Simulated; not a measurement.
# Zr4C2S2, r2SCAN: a self-consistent calculation at fixed positions

Program: an electronic-structure code (development build), plane waves with its own PAW datasets. The cell is strained, with displaced atoms. It was generated, and needn't be a real material.

## Input

Lengths are in Å, energies in eV and positions fractional. Keys for the starting density, mixing and convergence are left out.

```yaml
crystal:
  lattice:
    - [1.737744, 2.979848, 0.023731]
    - [-1.729787, 2.975254, -0.070196]
    - [0.334939, -0.095662, 12.280494]
  atoms:
    - { symbol: Zr, position: [0.343851, 0.320505, 0.101041] }
    - { symbol: Zr, position: [0.663702, 0.672193, 0.603344] }
    - { symbol: Zr, position: [0.332364, 0.309755, 0.40169] }
    - { symbol: Zr, position: [0.64673, 0.684382, 0.898089] }
    - { symbol: C, position: [0.021844, 0.97618, 0.000612] }
    - { symbol: C, position: [0.012044, 0.984429, 0.496885] }
    - { symbol: S, position: [0.65884, 0.672041, 0.243799] }
    - { symbol: S, position: [0.350908, 0.327284, 0.751116] }
kpoints:
  mp_grid: { grid: [6, 6, 2], shift: [0.5, 0.5, 0.5] }
magnetization:
  spin_polarized: false
scf:
  occupations: { method: gaussian, width: 0.0186 }
  lower_state_search: "off"
hamiltonian:
  pseudopotentials: { kind: paw }
  xc: r2scan
basis:
  ecutwfc: 500
```

## Result

- Free energy: -19107.0822 eV per cell, -2388.3853 eV per atom (its zero depends on the PAW datasets)
- Energy extrapolated to zero smearing: -19107.0820 eV per cell
- Valence electrons: 68
- k-points at the start of the run: 36
- Spin: not polarised

Electrons near each atom are the smooth valence density's integral over a sphere (radii in Å: Zr 1.40, C 1.06, S 1.32). The spheres may overlap, only waves up to 11 Å⁻¹ are summed, and the values aren't ionic charges.

| Atom | Electrons |
|---|---|
| Zr 1 | 10.17 |
| Zr 2 | 10.12 |
| Zr 3 | 10.15 |
| Zr 4 | 10.17 |
| C 5 | 3.87 |
| C 6 | 3.86 |
| S 7 | 5.58 |
| S 8 | 5.60 |

Long-wave Fourier components of the smooth valence density, as the integral over the cell of the density times exp(-iG·r), in electrons:

| h k l | d, Å | Re | Im |
|---|---|---|---|
| 0 0 1 | 12.266 | 0.21 | 0.25 |
| 0 0 2 | 6.133 | 9.08 | -0.37 |
| 0 0 3 | 4.089 | -0.75 | -0.51 |
| 0 0 4 | 3.066 | -9.30 | 1.06 |
| 1 0 0 | 2.998 | -10.9 | -0.71 |
| 0 1 0 | 2.990 | -7.37 | 0.40 |
| 1 1 0 | 2.977 | -10.1 | -0.39 |
| 0 1 -1 | 2.942 | 7.84 | 0.94 |
| 1 0 1 | 2.939 | -8.01 | -0.62 |
| 1 1 -1 | 2.904 | -6.27 | -0.32 |
| 1 0 -1 | 2.887 | 6.38 | 0.41 |
| 1 1 1 | 2.883 | 7.45 | 0.57 |
| 0 1 1 | 2.869 | -7.72 | 0.18 |
| 0 1 -2 | 2.747 | 3.82 | -0.69 |

This state isn't known to be the ground state.
